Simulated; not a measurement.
# F6CsBr, BLYP: a self-consistent calculation at fixed positions

Program: an electronic-structure code (development build), plane waves with its own PAW datasets. The cell is strained, with displaced atoms. It was generated, and needn't be a real material.

## Input

Lengths are in Å, energies in eV and positions fractional. Keys for the starting density, mixing and convergence are left out.

```yaml
crystal:
  lattice:
    - [5.348732, 0.090893, 0.006818]
    - [-0.515273, 5.262574, -0.033782]
    - [-0.610394, -0.716248, 5.385375]
  atoms:
    - { symbol: F, position: [0.100099, 0.777275, 0.685759] }
    - { symbol: F, position: [0.698974, 0.070324, 0.817968] }
    - { symbol: F, position: [0.799426, 0.723695, 0.1113] }
    - { symbol: F, position: [0.893617, 0.191168, 0.298914] }
    - { symbol: F, position: [0.294704, 0.899546, 0.139297] }
    - { symbol: F, position: [0.212587, 0.302092, 0.894733] }
    - { symbol: Cs, position: [0.512412, 0.515489, 0.478356] }
    - { symbol: Br, position: [0.963872, 0.972896, 0.98477] }
kpoints:
  mp_grid: { grid: [4, 4, 4], shift: [0.0, 0.5, 0.0] }
magnetization:
  spin_polarized: false
scf:
  occupations: { method: fermi_dirac }
  lower_state_search: "off"
hamiltonian:
  pseudopotentials: { kind: paw }
  xc: blyp
basis:
  ecutwfc: 420
```

## Result

- Free energy: -13342.9990 eV per cell, -1667.8749 eV per atom (its zero depends on the PAW datasets)
- Energy extrapolated to zero smearing: -13342.9990 eV per cell
- Valence electrons: 58
- k-points at the start of the run: 32
- Spin: not polarised

Electrons near each atom are the smooth valence density's integral over a sphere (radii in Å: F 0.96, Cs 1.40, Br 1.40). The spheres may overlap, only waves up to 11 Å⁻¹ are summed, and the values aren't ionic charges.

| Atom | Electrons |
|---|---|
| F 1 | 6.58 |
| F 2 | 6.70 |
| F 3 | 6.68 |
| F 4 | 6.59 |
| F 5 | 6.63 |
| F 6 | 6.56 |
| Cs 7 | 6.67 |
| Br 8 | 6.87 |

Long-wave Fourier components of the smooth valence density, as its integral over the cell times exp(-iG·r), in electrons:

| h k l | d, Å | Re | Im |
|---|---|---|---|
| 0 0 1 | 5.382 | 11.1 | 0.16 |
| 1 0 0 | 5.291 | 8.58 | 1.21 |
| 0 1 0 | 5.222 | 9.94 | 2.89 |
| 0 1 -1 | 4.032 | 8.62 | 0.26 |
| 1 0 -1 | 4.031 | 0.79 | -1.29 |
| 1 -1 0 | 3.909 | 5.09 | 1.76 |
| 1 0 1 | 3.558 | 8.71 | -0.94 |
| 1 1 0 | 3.550 | 7.11 | 3.20 |
| 0 1 1 | 3.516 | 10.3 | 0.95 |
| 1 1 -1 | 3.236 | 4.26 | 2.83 |
| 1 -1 1 | 3.178 | 3.72 | -0.88 |
| 1 -1 -1 | 3.147 | 3.82 | 1.56 |
| 1 1 1 | 2.749 | -24.1 | -1.19 |
| 0 0 2 | 2.691 | -5.70 | -0.99 |

This state isn't known to be the ground state.
